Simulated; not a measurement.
# Mn2Cr4S8, PBE: a self-consistent calculation at fixed positions

Program: an electronic-structure code (development build), plane waves with its own PAW datasets. The cell is a slab in vacuum. It was generated, and needn't be a real material.

## Input

Lengths are in Å, energies in eV and positions fractional. Keys for the starting density, mixing and convergence are left out.

```yaml
crystal:
  lattice:
    - [7.36726, 0.0, 0.0]
    - [3.772644, -6.174454, 0.0]
    - [0.0, 0.0, 15.038358]
  atoms:
    - { symbol: Mn, position: [0.139102, 0.120723, 0.186611], spin: 4.5 }
    - { symbol: Mn, position: [0.47779, 0.502609, 0.298566], spin: 4.5 }
    - { symbol: Cr, position: [0.679752, 0.679567, 0.043994], spin: 3.0 }
    - { symbol: Cr, position: [0.66815, 0.132587, 0.023684], spin: 3.0 }
    - { symbol: Cr, position: [0.78943, 0.819662, 0.234146], spin: 3.0 }
    - { symbol: Cr, position: [0.16866, 0.663498, 0.053521], spin: 3.0 }
    - { symbol: S, position: [0.66248, 0.676156, 0.32608] }
    - { symbol: S, position: [0.001783, 0.505205, 0.125515] }
    - { symbol: S, position: [0.500618, 0.474918, 0.116701] }
    - { symbol: S, position: [0.507773, 0.987003, 0.133575] }
    - { symbol: S, position: [0.635968, 0.119461, 0.341987] }
    - { symbol: S, position: [0.947358, 0.987215, 0.138106] }
    - { symbol: S, position: [0.075246, 0.679895, 0.36402] }
    - { symbol: S, position: [0.138113, 0.140534, 0.353039] }
kpoints:
  mp_grid: { grid: [3, 3, 1], shift: [0.0, 0.0, 0.0] }
magnetization:
  spin_polarized: true
scf:
  occupations: { method: gaussian, width: 0.2198 }
hamiltonian:
  pseudopotentials: { kind: paw }
  xc: pbe
basis:
  ecutwfc: 420
```

## Result

- Free energy: -28522.0824 eV per cell, -2037.2916 eV per atom (its zero depends on the PAW datasets)
- Energy extrapolated to zero smearing: -28521.9782 eV per cell
- Valence electrons: 134
- k-points at the start of the run: 5
- Spin: collinear
- Total spin moment of the cell: about 22.2 μB

Electrons near each atom are the smooth valence density's integral over a sphere (radii in Å: Mn 1.40, Cr 1.40, S 1.32). The spheres may overlap, only waves up to 11 Å⁻¹ are summed, and the values aren't ionic charges. The spin moments are the program's own, from other spheres that don't overlap.

| Atom | Electrons | Spin moment, μB |
|---|---|---|
| Mn 1 | 14.09 | 3.75 |
| Mn 2 | 13.88 | 3.82 |
| Cr 3 | 13.01 | 3.38 |
| Cr 4 | 12.89 | 3.66 |
| Cr 5 | 13.35 | 2.44 |
| Cr 6 | 13.14 | 3.20 |
| S 7 | 5.26 | -0.22 |
| S 8 | 5.39 | -0.08 |
| S 9 | 5.31 | -0.11 |
| S 10 | 5.42 | -0.09 |
| S 11 | 5.07 | -0.37 |
| S 12 | 5.48 | -0.06 |
| S 13 | 4.95 | -0.51 |
| S 14 | 4.90 | -0.58 |

Long-wave Fourier components of the smooth valence density, as the integral over the cell of the density times exp(-iG·r), in electrons:

| h k l | d, Å | Re | Im |
|---|---|---|---|
| 0 0 1 | 15.038 | 44.9 | -87.4 |
| 0 0 2 | 7.519 | -8.56 | -24.8 |
| 1 1 0 | 6.367 | 1.23 | 12.8 |
| 1 0 0 | 6.287 | -5.39 | 14.9 |
| 0 1 0 | 6.175 | 0.76 | 16.8 |
| 1 1 1 | 5.863 | 0.15 | 8.80 |
| 1 1 -1 | 5.863 | -3.92 | 8.01 |
| 1 0 1 | 5.800 | 5.13 | 10.9 |
| 1 0 -1 | 5.800 | -5.42 | 8.76 |
| 0 1 1 | 5.712 | 12.7 | 6.64 |
| 0 1 -1 | 5.712 | -6.29 | 10.0 |
| 0 0 3 | 5.013 | 23.0 | -16.3 |
| 1 1 2 | 4.859 | 0.29 | 18.7 |
| 1 1 -2 | 4.859 | 4.78 | 5.16 |

This state isn't known to be the ground state.
